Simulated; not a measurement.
# Tl2S4Cr2, a composed functional: a self-consistent calculation at fixed positions

Program: an electronic-structure code (development build), plane waves with its own PAW datasets. The cell is a crystal's, with a point defect. It was generated, and needn't be a real material.

## Input

Lengths are in Å, energies in eV and positions fractional. Keys for the starting density, mixing and convergence are left out.

```yaml
crystal:
  lattice:
    - [5.286678, 3.063925, -0.031129]
    - [-1.755442, 3.052175, -0.000419]
    - [-1.790546, 0.996123, 7.101921]
  atoms:
    - { symbol: Tl, position: [0.080374, 0.749355, 0.501702] }
    - { symbol: S, position: [0.585168, 0.230085, 0.5234] }
    - { symbol: S, position: [0.174611, 0.364259, 0.1682] }
    - { symbol: S, position: [0.668652, 0.912001, 0.157892] }
    - { symbol: Cr, position: [0.00187, 0.001513, 0.00563] }
    - { symbol: Cr, position: [0.490911, 0.502063, 0.98761] }
    - { symbol: S, position: [0.313875, 0.063515, 0.8433] }
    - { symbol: Tl, position: [0.784981, 0.58725, 0.833384] }
kpoints:
  mp_grid: { grid: [3, 5, 3], shift: [0.0, 0.0, 0.0] }
magnetization:
  spin_polarized: false
scf:
  occupations: { method: methfessel_paxton, width: 0.0341 }
  lower_state_search: "off"
hamiltonian:
  pseudopotentials: { kind: paw }
  xc:
    exchange: { pbe: { weight: 1.0, kappa: 1.216, mu: 0.1655 } }
    correlation: lyp
total_charge: 1
basis:
  ecutwfc: 420
```

## Result

- Free energy: -32994.0829 eV per cell, -4124.2604 eV per atom (its zero depends on the PAW datasets)
- Energy extrapolated to zero smearing: -32994.0829 eV per cell
- Valence electrons: 77
- k-points at the start of the run: 23
- Spin: not polarised

Electrons near each atom are the smooth valence density's integral over a sphere (radii in Å: Tl 1.40, S 1.32, Cr 1.40). The spheres may overlap, only waves up to 11 Å⁻¹ are summed, and the values aren't ionic charges.

| Atom | Electrons |
|---|---|
| Tl 1 | 11.13 |
| S 2 | 4.91 |
| S 3 | 5.38 |
| S 4 | 5.32 |
| Cr 5 | 13.83 |
| Cr 6 | 14.01 |
| S 7 | 5.45 |
| Tl 8 | 11.63 |

Long-wave Fourier components of the smooth valence density, as its integral over the cell times exp(-iG·r), in electrons:

| h k l | d, Å | Re | Im |
|---|---|---|---|
| 0 0 1 | 7.097 | 23.0 | 6.72 |
| 1 0 0 | 6.039 | 5.52 | 2.44 |
| 1 0 -1 | 4.989 | 0.53 | 5.89 |
| 1 0 1 | 4.289 | -9.70 | 3.10 |
| 0 0 2 | 3.548 | 23.5 | 3.92 |
| 0 1 0 | 3.418 | -2.77 | 6.82 |
| 0 1 1 | 3.417 | -4.42 | -8.48 |
| 1 0 -2 | 3.285 | 7.08 | -3.97 |
| 1 1 0 | 3.026 | 11.7 | 3.76 |
| 2 0 0 | 3.020 | 12.8 | -6.84 |
| 1 -1 -1 | 3.018 | 13.0 | 5.58 |
| 2 0 -1 | 2.945 | 15.5 | 12.6 |
| 1 1 1 | 2.932 | 15.1 | -11.4 |
| 1 -1 0 | 2.925 | 16.7 | -11.1 |

This state isn't known to be the ground state.
